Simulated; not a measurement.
# F8Ag2Na2, a composed functional: a self-consistent calculation at fixed positions

Program: an electronic-structure code (development build), plane waves with its own PAW datasets. The cell matches entry 1509326 of the Crystallography Open Database, at 1.014 times its volume per atom.

## Input

Lengths are in Å, energies in eV and positions fractional. Keys for the starting density, mixing and convergence are left out.

```yaml
crystal:
  lattice:
    - [0.0, 5.565935, 0.0]
    - [5.565935, 0.0, 0.0]
    - [2.782967, 2.782967, -5.304717]
  atoms:
    - { symbol: F, position: [0.798, 0.298, 0.746] }
    - { symbol: F, position: [0.298, 0.456, 0.746] }
    - { symbol: F, position: [0.456, 0.956, 0.746] }
    - { symbol: F, position: [0.956, 0.798, 0.746] }
    - { symbol: F, position: [0.702, 0.544, 0.254] }
    - { symbol: F, position: [0.202, 0.702, 0.254] }
    - { symbol: F, position: [0.044, 0.202, 0.254] }
    - { symbol: F, position: [0.544, 0.044, 0.254] }
    - { symbol: Ag, position: [0.5, 0.0, 0.0] }
    - { symbol: Ag, position: [0.0, 0.5, 0.0] }
    - { symbol: Na, position: [0.25, 0.25, 0.5] }
    - { symbol: Na, position: [0.75, 0.75, 0.5] }
kpoints:
  mp_grid: { grid: [4, 4, 4], shift: [0.0, 0.0, 0.0] }
magnetization:
  spin_polarized: false
scf:
  occupations: { method: fermi_dirac, width: 0.0313 }
  lower_state_search: "off"
hamiltonian:
  pseudopotentials: { kind: paw }
  xc: { exchange: pbe, correlation: lda }
basis:
  ecutwfc: 420
```

## Result

- Free energy: -24823.9606 eV per cell, -2068.6634 eV per atom (its zero depends on the PAW datasets)
- Energy extrapolated to zero smearing: -24823.9606 eV per cell
- Valence electrons: 112
- k-points at the start of the run: 13
- Spin: not polarised

Electrons near each atom are the smooth valence density's integral over a sphere (radii in Å: F 0.96, Ag 1.40, Na 1.40). The spheres may overlap, only waves up to 11 Å⁻¹ are summed, and the values aren't ionic charges.

| Atom | Electrons |
|---|---|
| F 1 | 6.70 |
| F 2 | 6.70 |
| F 3 | 6.70 |
| F 4 | 6.70 |
| F 5 | 6.70 |
| F 6 | 6.70 |
| F 7 | 6.70 |
| F 8 | 6.70 |
| Ag 9 | 18.65 |
| Ag 10 | 18.65 |
| Na 11 | 8.27 |
| Na 12 | 8.27 |

Long-wave Fourier components of the smooth valence density, as its integral over the cell times exp(-iG·r), in electrons:

| h k l | d, Å | Re | Im |
|---|---|---|---|
| 0 0 1 | 5.305 | 15.2 | 0.00 |
| 1 1 1 | 3.936 | -25.4 | 0.00 |
| 1 -1 0 | 3.936 | -25.4 | 0.00 |
| 1 1 0 | 3.161 | -39.0 | 0.00 |
| 1 1 2 | 3.161 | -39.0 | 0.00 |
| 1 -1 1 | 3.161 | -39.0 | 0.00 |
| 1 -1 -1 | 3.161 | -39.0 | 0.00 |
| 0 2 1 | 2.783 | 13.4 | 0.00 |
| 2 0 1 | 2.783 | 13.4 | 0.00 |
| 0 0 2 | 2.652 | -5.37 | 0.00 |
| 0 2 0 | 2.464 | 9.33 | 0.00 |
| 0 2 2 | 2.464 | 9.33 | 0.00 |
| 2 0 0 | 2.464 | 9.33 | 0.00 |
| 2 0 2 | 2.464 | 9.33 | 0.00 |

This state isn't known to be the ground state.
